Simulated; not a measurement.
# Ni2MnGe, r2SCAN: a self-consistent calculation at fixed positions

Program: an electronic-structure code (development build), plane waves with its own PAW datasets. The cell is a known structure type with other elements put in, at an estimated volume. It was generated, and needn't be a real material.

## Input

Lengths are in Å, energies in eV and positions fractional. Keys for the starting density, mixing and convergence are left out.

```yaml
crystal:
  lattice:
    - [0.0, 2.895324, 2.895324]
    - [2.895324, 0.0, 2.895324]
    - [2.895324, 2.895324, 0.0]
  atoms:
    - { symbol: Ni, position: [0.25, 0.25, 0.25] }
    - { symbol: Ni, position: [0.75, 0.75, 0.75] }
    - { symbol: Mn, position: [0.0, 0.0, 0.0] }
    - { symbol: Ge, position: [0.5, 0.5, 0.5] }
kpoints:
  mp_grid: { grid: [5, 5, 5], shift: [0.0, 0.0, 0.0] }
magnetization:
  spin_polarized: false
scf:
  occupations: { method: fermi_dirac }
  lower_state_search: "off"
hamiltonian:
  pseudopotentials: { kind: paw }
  xc: r2scan
basis:
  ecutwfc: 500
```

## Result

- Free energy: -19896.4361 eV per cell, -4974.1090 eV per atom (its zero depends on the PAW datasets)
- Energy extrapolated to zero smearing: -19896.3052 eV per cell
- Valence electrons: 65
- k-points at the start of the run: 10
- Spin: not polarised

Electrons near each atom are the smooth valence density's integral over a sphere (radii in Å: Ni 1.38, Mn 1.40, Ge 1.40). The spheres may overlap, only waves up to 11 Å⁻¹ are summed, and the values aren't ionic charges.

| Atom | Electrons |
|---|---|
| Ni 1 | 17.81 |
| Ni 2 | 17.81 |
| Mn 3 | 14.52 |
| Ge 4 | 13.12 |

Long-wave Fourier components of the smooth valence density, as the integral over the cell of the density times exp(-iG·r), in electrons:

| h k l | d, Å | Re | Im |
|---|---|---|---|
| 0 0 1 | 3.343 | 0.85 | 0.00 |
| 0 1 0 | 3.343 | 0.85 | 0.00 |
| 1 0 0 | 3.343 | 0.85 | 0.00 |
| 1 1 1 | 3.343 | 0.85 | 0.00 |
| 0 1 1 | 2.895 | -7.20 | 0.00 |
| 1 0 1 | 2.895 | -7.20 | 0.00 |
| 1 1 0 | 2.895 | -7.20 | 0.00 |
| 0 1 -1 | 2.047 | 36.4 | 0.00 |
| 1 0 -1 | 2.047 | 36.4 | 0.00 |
| 1 1 2 | 2.047 | 36.4 | 0.00 |
| 1 2 1 | 2.047 | 36.4 | 0.00 |
| 1 -1 0 | 2.047 | 36.4 | 0.00 |
| 2 1 1 | 2.047 | 36.4 | 0.00 |
| 0 1 2 | 1.746 | -0.07 | 0.00 |

This state isn't known to be the ground state. Spin polarisation was switched off, and a magnetic state may lie much lower.
